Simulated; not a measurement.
# B4La2Ni5, a composed functional: a self-consistent calculation at fixed positions

Program: an electronic-structure code (development build), plane waves with its own PAW datasets. The cell is strained, with displaced atoms. It was generated, and needn't be a real material.

## Input

Lengths are in Å, energies in eV and positions fractional. Keys for the starting density, mixing and convergence are left out.

```yaml
crystal:
  lattice:
    - [0.046188, 5.105333, -0.002182]
    - [4.75036, -2.508851, -0.003059]
    - [0.983056, 2.563781, -5.528485]
  atoms:
    - { symbol: B, position: [0.370358, 0.612133, 0.828605] }
    - { symbol: B, position: [0.602628, 0.392051, 0.173286] }
    - { symbol: La, position: [0.064924, 0.823276, 0.64465] }
    - { symbol: La, position: [0.906657, 0.182438, 0.369017] }
    - { symbol: Ni, position: [0.484111, 0.28181, 0.86348] }
    - { symbol: Ni, position: [0.051742, 0.726324, 0.123349] }
    - { symbol: Ni, position: [0.548858, 0.715879, 0.117792] }
    - { symbol: Ni, position: [0.93397, 0.268221, 0.866511] }
    - { symbol: Ni, position: [0.481839, 0.491572, 0.495014] }
    - { symbol: B, position: [0.457135, 0.058743, 0.125625] }
    - { symbol: B, position: [0.543294, 0.949909, 0.868581] }
kpoints:
  mp_grid: { grid: [5, 4, 3], shift: [0.5, 0.5, 0.5] }
magnetization:
  spin_polarized: false
scf:
  occupations: { method: fermi_dirac }
  lower_state_search: "off"
hamiltonian:
  pseudopotentials: { kind: paw }
  xc: { exchange: { b88: 0.73, rpbe: 0.27 }, correlation: vwn5 }
basis:
  ecutwfc: 420
```

## Result

- Free energy: -42706.5040 eV per cell, -3882.4095 eV per atom (its zero depends on the PAW datasets)
- Energy extrapolated to zero smearing: -42706.4164 eV per cell
- Valence electrons: 124
- k-points at the start of the run: 30
- Spin: not polarised

Electrons near each atom are the smooth valence density's integral over a sphere (radii in Å: B 1.15, La 1.40, Ni 1.38). The spheres may overlap, only waves up to 11 Å⁻¹ are summed, and the values aren't ionic charges.

| Atom | Electrons |
|---|---|
| B 1 | 3.18 |
| B 2 | 3.37 |
| La 3 | 8.43 |
| La 4 | 8.42 |
| Ni 5 | 18.32 |
| Ni 6 | 18.23 |
| Ni 7 | 18.30 |
| Ni 8 | 18.33 |
| Ni 9 | 18.10 |
| B 10 | 3.61 |
| B 11 | 3.73 |

Long-wave Fourier components of the smooth valence density, as its integral over the cell times exp(-iG·r), in electrons:

| h k l | d, Å | Re | Im |
|---|---|---|---|
| 0 0 1 | 5.527 | 24.6 | 2.06 |
| 0 1 0 | 4.702 | -19.9 | -1.14 |
| 1 0 1 | 4.312 | 5.29 | 3.84 |
| 1 -1 0 | 4.251 | 9.46 | -0.95 |
| 1 0 0 | 4.067 | -12.8 | 3.38 |
| 1 -1 1 | 4.020 | -13.7 | -4.54 |
| 0 1 1 | 3.930 | 37.7 | 4.11 |
| 0 1 -1 | 3.311 | -25.3 | 1.85 |
| 1 0 2 | 2.980 | -20.8 | -3.37 |
| 1 -1 -1 | 2.958 | -18.9 | 0.74 |
| 0 0 2 | 2.763 | 8.29 | 0.75 |
| 1 0 -1 | 2.746 | 5.60 | 3.84 |
| 1 -1 2 | 2.732 | 4.26 | -0.69 |
| 1 1 1 | 2.710 | -15.9 | 0.13 |

This state isn't known to be the ground state.
